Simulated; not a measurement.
# Au3Ga3Mg3, r2SCAN: a self-consistent calculation at fixed positions

Program: an electronic-structure code (development build), plane waves with its own PAW datasets. The cell matches entry 2019455 of the Crystallography Open Database, at 1.008 times its volume per atom.

## Input

Lengths are in Å, energies in eV and positions fractional. Keys for the starting density, mixing and convergence are left out.

```yaml
crystal:
  lattice:
    - [7.387917, 0.0, 0.0]
    - [-3.693958, 6.398125, 0.0]
    - [0.0, 0.0, 3.382828]
  atoms:
    - { symbol: Au, position: [0.0, 0.0, 0.0] }
    - { symbol: Au, position: [0.3333, 0.6667, 0.5] }
    - { symbol: Au, position: [0.6667, 0.3333, 0.5] }
    - { symbol: Ga, position: [0.2816, 0.0, 0.5] }
    - { symbol: Ga, position: [0.7184, 0.7184, 0.5] }
    - { symbol: Ga, position: [0.0, 0.2816, 0.5] }
    - { symbol: Mg, position: [0.6152, 0.0, 0.0] }
    - { symbol: Mg, position: [0.3848, 0.3848, 0.0] }
    - { symbol: Mg, position: [0.0, 0.6152, 0.0] }
kpoints:
  mp_grid: { grid: [3, 3, 5], shift: [0.0, 0.0, 0.5] }
magnetization:
  spin_polarized: false
scf:
  occupations: { method: fermi_dirac }
  lower_state_search: "off"
hamiltonian:
  pseudopotentials: { kind: paw }
  xc: r2scan
basis:
  ecutwfc: 500
```

## Result

- Free energy: -56644.6615 eV per cell, -6293.8513 eV per atom (its zero depends on the PAW datasets)
- Energy extrapolated to zero smearing: -56644.6176 eV per cell
- Valence electrons: 126
- k-points at the start of the run: 12
- Spin: not polarised

Electrons near each atom are the smooth valence density's integral over a sphere (radii in Å: Au 1.40, Ga 1.40, Mg 1.40). The spheres may overlap, only waves up to 11 Å⁻¹ are summed, and the values aren't ionic charges.

| Atom | Electrons |
|---|---|
| Au 1 | 18.06 |
| Au 2 | 18.05 |
| Au 3 | 18.05 |
| Ga 4 | 12.08 |
| Ga 5 | 12.07 |
| Ga 6 | 12.08 |
| Mg 7 | 8.95 |
| Mg 8 | 8.96 |
| Mg 9 | 8.95 |

Long-wave Fourier components of the smooth valence density, as its integral over the cell times exp(-iG·r), in electrons:

| h k l | d, Å | Re | Im |
|---|---|---|---|
| 0 1 0 | 6.398 | 2.64 | 0.00 |
| 1 0 0 | 6.398 | 2.64 | 0.00 |
| 1 -1 0 | 6.398 | 2.62 | 0.00 |
| 1 1 0 | 3.694 | 17.3 | -5.73 |
| 2 -1 0 | 3.694 | 17.3 | 5.73 |
| 1 -2 0 | 3.694 | 17.3 | -5.73 |
| 0 0 1 | 3.383 | -19.7 | 0.00 |
| 0 2 0 | 3.199 | 1.06 | 0.00 |
| 2 0 0 | 3.199 | 1.06 | 0.00 |
| 2 -2 0 | 3.199 | 1.09 | 0.00 |
| 0 1 1 | 2.991 | 14.4 | 0.00 |
| 0 1 -1 | 2.991 | 14.4 | 0.00 |
| 1 0 1 | 2.991 | 14.4 | 0.00 |
| 1 0 -1 | 2.991 | 14.4 | 0.00 |

This state isn't known to be the ground state.
